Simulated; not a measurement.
# RhLaO2, a composed functional: a self-consistent calculation at fixed positions

Program: an electronic-structure code (development build), plane waves with its own PAW datasets. The cell is a known structure type with other elements put in, then strained and with its atoms displaced. It was generated, and needn't be a real material.

## Input

Lengths are in Å, energies in eV and positions fractional. Keys for the starting density, mixing and convergence are left out.

```yaml
crystal:
  lattice:
    - [3.363628, -0.000641, 0.00719]
    - [-1.682369, 2.92152, -0.007544]
    - [-1.67065, 0.966858, 5.303779]
  atoms:
    - { symbol: Rh, position: [0.007094, 0.999245, 0.995922] }
    - { symbol: La, position: [0.48311, 0.496256, 0.501315] }
    - { symbol: O, position: [0.23938, 0.741109, 0.753258] }
    - { symbol: O, position: [0.750612, 0.247256, 0.259976] }
kpoints:
  mp_grid: { grid: [6, 6, 4], shift: [0.0, 0.0, 0.0] }
magnetization:
  spin_polarized: false
scf:
  occupations: { method: methfessel_paxton, width: 0.0157 }
  lower_state_search: "off"
hamiltonian:
  pseudopotentials: { kind: paw }
  xc:
    exchange: { pbe: { weight: 1.0, kappa: 0.66, mu: 0.1314 } }
    correlation: pbesol
basis:
  ecutwfc: 420
```

## Result

- Free energy: -13634.8623 eV per cell, -3408.7156 eV per atom (its zero depends on the PAW datasets)
- Energy extrapolated to zero smearing: -13634.8622 eV per cell
- Valence electrons: 40
- k-points at the start of the run: 76
- Spin: not polarised

Electrons near each atom are the smooth valence density's integral over a sphere (radii in Å: Rh 1.40, La 1.40, O 0.95). The spheres may overlap, only waves up to 11 Å⁻¹ are summed, and the values aren't ionic charges.

| Atom | Electrons |
|---|---|
| Rh 1 | 16.00 |
| La 2 | 8.61 |
| O 3 | 5.65 |
| O 4 | 5.66 |

Long-wave Fourier components of the smooth valence density, as its integral over the cell times exp(-iG·r), in electrons:

| h k l | d, Å | Re | Im |
|---|---|---|---|
| 0 0 1 | 5.309 | 6.55 | 0.45 |
| 0 1 0 | 2.875 | 6.39 | -0.06 |
| 1 0 0 | 2.868 | 6.86 | -0.84 |
| 1 -1 -1 | 2.865 | 6.59 | -1.13 |
| 1 -1 0 | 2.742 | 5.00 | -0.15 |
| 0 1 1 | 2.740 | 5.02 | 0.40 |
| 1 0 -1 | 2.735 | 4.97 | -0.91 |
| 0 0 2 | 2.654 | 4.70 | 1.12 |
| 0 1 -1 | 2.358 | 18.2 | 0.47 |
| 1 0 1 | 2.354 | 18.1 | 0.00 |
| 1 -1 -2 | 2.347 | 18.0 | -0.05 |
| 1 -1 1 | 2.156 | 6.00 | -0.32 |
| 0 1 2 | 2.150 | 6.14 | 0.40 |
| 1 0 -2 | 2.148 | 5.77 | -0.94 |

This state isn't known to be the ground state.
